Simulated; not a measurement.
# HoH2, PBE: a self-consistent calculation at fixed positions

Program: an electronic-structure code (development build), plane waves with its own PAW datasets. The cell is a slab in vacuum. It was generated, and needn't be a real material.

## Input

Lengths are in Å, energies in eV and positions fractional. Keys for the starting density, mixing and convergence are left out.

```yaml
crystal:
  lattice:
    - [6.158357, 0.0, 0.0]
    - [1.028408, -3.431555, 0.0]
    - [0.0, 0.0, 9.107175]
  atoms:
    - { symbol: Ho, position: [0.04139, 0.050209, 0.018983] }
    - { symbol: H, position: [0.138859, 0.506773, 0.151898] }
    - { symbol: H, position: [0.416074, 0.839947, 0.058926] }
kpoints:
  mp_grid: { grid: [3, 5, 1], shift: [0.5, 0.0, 0.0] }
magnetization:
  spin_polarized: false
scf:
  occupations: { method: fermi_dirac }
  lower_state_search: "off"
hamiltonian:
  pseudopotentials: { kind: paw }
  xc: pbe
basis:
  ecutwfc: 420
```

## Result

- Free energy: -11347.1320 eV per cell, -3782.3773 eV per atom (its zero depends on the PAW datasets)
- Energy extrapolated to zero smearing: -11346.7755 eV per cell
- Valence electrons: 23
- k-points at the start of the run: 8
- Spin: not polarised

Electrons near each atom are the smooth valence density's integral over a sphere (radii in Å: Ho 1.40, H 0.66). The spheres may overlap, only waves up to 11 Å⁻¹ are summed, and the values aren't ionic charges.

| Atom | Electrons |
|---|---|
| Ho 1 | 18.89 |
| H 2 | 0.63 |
| H 3 | 0.58 |

Long-wave Fourier components of the smooth valence density, as the integral over the cell of the density times exp(-iG·r), in electrons:

| h k l | d, Å | Re | Im |
|---|---|---|---|
| 0 0 1 | 9.107 | 21.1 | -3.72 |
| 1 0 0 | 5.899 | 17.1 | -6.06 |
| 1 0 1 | 4.951 | 14.6 | -7.62 |
| 1 0 -1 | 4.951 | 17.4 | -3.15 |
| 0 0 2 | 4.554 | 16.9 | -5.60 |
| 1 0 2 | 3.605 | 11.7 | -7.52 |
| 1 0 -2 | 3.605 | 15.5 | -0.41 |
| 0 1 0 | 3.432 | 13.5 | -3.72 |
| 1 1 0 | 3.424 | 11.7 | -8.18 |
| 0 1 1 | 3.211 | 13.1 | -4.71 |
| 0 1 -1 | 3.211 | 13.5 | -2.63 |
| 1 1 1 | 3.205 | 10.8 | -9.00 |
| 1 1 -1 | 3.205 | 12.1 | -7.12 |
| 0 0 3 | 3.036 | 12.7 | -5.75 |

This state isn't known to be the ground state. Spin polarisation was switched off, and a magnetic state may lie much lower.
